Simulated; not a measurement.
# SeU, PBE0: a self-consistent calculation at fixed positions

Program: an electronic-structure code (development build), plane waves with its own PAW datasets. The cell matches entry 1538957 of the Crystallography Open Database, at 1.044 times its volume per atom.

## Input

Lengths are in Å, energies in eV and positions fractional. Keys for the starting density, mixing and convergence are left out.

```yaml
crystal:
  lattice:
    - [0.0, 2.912188, 2.912188]
    - [2.912188, 0.0, 2.912188]
    - [2.912188, 2.912188, 0.0]
  atoms:
    - { symbol: Se, position: [0.0, 0.0, 0.0] }
    - { symbol: U, position: [0.5, 0.5, 0.5] }
kpoints:
  mp_grid: { grid: [3, 3, 3], shift: [0, 0, 0] }
magnetization:
  spin_polarized: false
scf:
  occupations: { method: fermi_dirac, width: 0.0482 }
hamiltonian:
  pseudopotentials: { kind: paw }
  xc: pbe0
basis:
  ecutwfc: 420
```

## Result

The hybrid ran on the mesh above. Its free energy and density were then corrected to a 5×5×5 mesh, by adding the change that a PBE run showed between the two meshes.

- Free energy: -19558.0599 eV per cell, -9779.0299 eV per atom (its zero depends on the PAW datasets)
- Valence electrons: 30
- Spin: not polarised

Electrons near each atom are the smooth valence density's integral over a sphere (radii in Å: Se 1.40, U 1.40). The spheres may overlap, only waves up to 11 Å⁻¹ are summed, and the values aren't ionic charges.

| Atom | Electrons |
|---|---|
| Se 1 | 15.25 |
| U 2 | 10.75 |

Long-wave Fourier components of the smooth valence density, as the integral over the cell of the density times exp(-iG·r), in electrons:

| h k l | d, Å | Re | Im |
|---|---|---|---|
| 1 1 1 | 3.363 | 5.23 | 0.00 |
| 0 0 1 | 3.363 | 5.23 | 0.00 |
| 0 1 0 | 3.363 | 5.23 | 0.00 |
| 1 0 0 | 3.363 | 5.23 | 0.00 |
| 0 1 1 | 2.912 | 15.7 | 0.00 |
| 1 0 1 | 2.912 | 15.7 | 0.00 |
| 1 1 0 | 2.912 | 15.7 | 0.00 |
| 0 1 -1 | 2.059 | 10.3 | 0.00 |
| 1 0 -1 | 2.059 | 10.3 | 0.00 |
| 1 1 2 | 2.059 | 10.2 | 0.00 |
| 1 2 1 | 2.059 | 10.3 | 0.00 |
| 1 -1 0 | 2.059 | 10.2 | 0.00 |
| 2 1 1 | 2.059 | 10.3 | 0.00 |
| 0 1 2 | 1.756 | 5.57 | 0.00 |

A later search on this cell and these settings reached a lower state, so the state above isn't the ground state.
